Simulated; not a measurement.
# Be8, r2SCAN: a self-consistent calculation at fixed positions

Program: an electronic-structure code (development build), plane waves with its own PAW datasets. The cell is strained, with displaced atoms. It was generated, and needn't be a real material.

## Input

Lengths are in Å, energies in eV and positions fractional. Keys for the starting density, mixing and convergence are left out.

```yaml
crystal:
  lattice:
    - [3.452303, 2.031195, 0.003915]
    - [-2.214868, 3.912277, -0.073903]
    - [0.031983, -0.048319, 3.672966]
  atoms:
    - { symbol: Be, position: [0.174675, 0.230627, 0.386624] }
    - { symbol: Be, position: [0.144771, 0.741142, 0.218735] }
    - { symbol: Be, position: [0.65457, 0.968881, 0.323501] }
    - { symbol: Be, position: [0.669806, 0.483704, 0.165517] }
    - { symbol: Be, position: [0.332852, 0.456606, 0.870007] }
    - { symbol: Be, position: [0.359523, 0.990206, 0.760882] }
    - { symbol: Be, position: [0.854665, 0.276621, 0.731905] }
    - { symbol: Be, position: [0.829514, 0.729985, 0.728324] }
kpoints:
  mp_grid: { grid: [5, 4, 5], shift: [0.0, 0.0, 0.0] }
magnetization:
  spin_polarized: false
scf:
  occupations: { method: tetrahedron }
  lower_state_search: "off"
hamiltonian:
  pseudopotentials: { kind: paw }
  xc: r2scan
basis:
  ecutwfc: 500
```

## Result

- Free energy: -743.7983 eV per cell, -92.9748 eV per atom (its zero depends on the PAW datasets)
- Valence electrons: 16
- k-points at the start of the run: 51
- Spin: not polarised

Electrons near each atom are the smooth valence density's integral over a sphere (radii in Å: Be 1.31). The spheres may overlap, only waves up to 11 Å⁻¹ are summed, and the values aren't ionic charges.

| Atom | Electrons |
|---|---|
| Be 1 | 2.44 |
| Be 2 | 2.30 |
| Be 3 | 2.34 |
| Be 4 | 2.47 |
| Be 5 | 2.56 |
| Be 6 | 2.36 |
| Be 7 | 2.49 |
| Be 8 | 2.36 |

Long-wave Fourier components of the smooth valence density, as its integral over the cell times exp(-iG·r), in electrons:

| h k l | d, Å | Re | Im |
|---|---|---|---|
| 0 1 0 | 4.493 | -0.29 | -0.16 |
| 1 0 0 | 4.005 | -0.04 | 0.05 |
| 0 0 1 | 3.671 | -0.01 | 0.34 |
| 1 1 0 | 3.015 | -0.56 | -0.19 |
| 1 -1 0 | 2.965 | 0.13 | -0.22 |
| 0 1 -1 | 2.889 | -1.44 | 0.42 |
| 0 1 1 | 2.799 | -0.64 | 0.33 |
| 1 0 1 | 2.709 | -0.44 | -0.07 |
| 1 0 -1 | 2.703 | -0.30 | -0.19 |
| 1 1 -1 | 2.353 | 0.33 | 0.43 |
| 1 -1 1 | 2.333 | 0.05 | -0.28 |
| 1 1 1 | 2.308 | 0.72 | -0.05 |
| 1 -1 -1 | 2.281 | 0.00 | -0.24 |
| 0 2 0 | 2.247 | 0.00 | 0.19 |

This state isn't known to be the ground state.
